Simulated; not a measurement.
# La2In2Pd4, PBE: a self-consistent calculation at fixed positions

Program: an electronic-structure code (development build), plane waves with its own PAW datasets. The cell is strained, with displaced atoms. It was generated, and needn't be a real material.

## Input

Lengths are in Å, energies in eV and positions fractional. Keys for the starting density, mixing and convergence are left out.

```yaml
crystal:
  lattice:
    - [2.272344, 4.04532, -0.025636]
    - [-2.284231, 4.052183, 0.018017]
    - [-0.087917, -0.008859, 9.557966]
  atoms:
    - { symbol: La, position: [0.352035, 0.32942, 0.252528] }
    - { symbol: La, position: [0.643049, 0.631914, 0.759686] }
    - { symbol: In, position: [0.020782, 0.019099, 0.987996] }
    - { symbol: In, position: [0.998435, 0.973356, 0.490808] }
    - { symbol: Pd, position: [0.336714, 0.309648, 0.572322] }
    - { symbol: Pd, position: [0.627612, 0.668721, 0.081324] }
    - { symbol: Pd, position: [0.334306, 0.313218, 0.930484] }
    - { symbol: Pd, position: [0.671007, 0.632761, 0.424031] }
kpoints:
  mp_grid: { grid: [5, 5, 2], shift: [0.0, 0.5, 0.5] }
magnetization:
  spin_polarized: false
scf:
  occupations: { method: fermi_dirac }
  lower_state_search: "off"
hamiltonian:
  pseudopotentials: { kind: paw }
  xc: pbe
basis:
  ecutwfc: 420
```

## Result

- Free energy: -51592.9870 eV per cell, -6449.1234 eV per atom (its zero depends on the PAW datasets)
- Energy extrapolated to zero smearing: -51592.9092 eV per cell
- Valence electrons: 120
- k-points at the start of the run: 25
- Spin: not polarised

Electrons near each atom are the smooth valence density's integral over a sphere (radii in Å: La 1.40, In 1.40, Pd 1.40). The spheres may overlap, only waves up to 11 Å⁻¹ are summed, and the values aren't ionic charges.

| Atom | Electrons |
|---|---|
| La 1 | 8.23 |
| La 2 | 8.21 |
| In 3 | 11.70 |
| In 4 | 11.61 |
| Pd 5 | 17.31 |
| Pd 6 | 17.37 |
| Pd 7 | 17.39 |
| Pd 8 | 17.34 |

Long-wave Fourier components of the smooth valence density, as the integral over the cell of the density times exp(-iG·r), in electrons:

| h k l | d, Å | Re | Im |
|---|---|---|---|
| 0 0 1 | 9.557 | 0.28 | -1.29 |
| 0 0 2 | 4.778 | 41.7 | 2.93 |
| 1 1 0 | 4.049 | -10.8 | -5.47 |
| 0 1 0 | 3.976 | -15.2 | -3.76 |
| 1 0 0 | 3.966 | -19.4 | -2.92 |
| 1 1 -1 | 3.731 | 11.3 | -2.53 |
| 1 1 1 | 3.725 | -10.4 | -5.55 |
| 0 1 1 | 3.691 | 14.4 | 1.30 |
| 1 0 -1 | 3.685 | -14.2 | -4.78 |
| 0 1 -1 | 3.651 | -10.6 | -2.91 |
| 1 0 1 | 3.640 | 9.04 | -1.53 |
| 0 0 3 | 3.186 | -1.28 | -0.04 |
| 1 1 -2 | 3.092 | 4.19 | -2.50 |
| 1 1 2 | 3.086 | 4.44 | 1.01 |

This state isn't known to be the ground state.
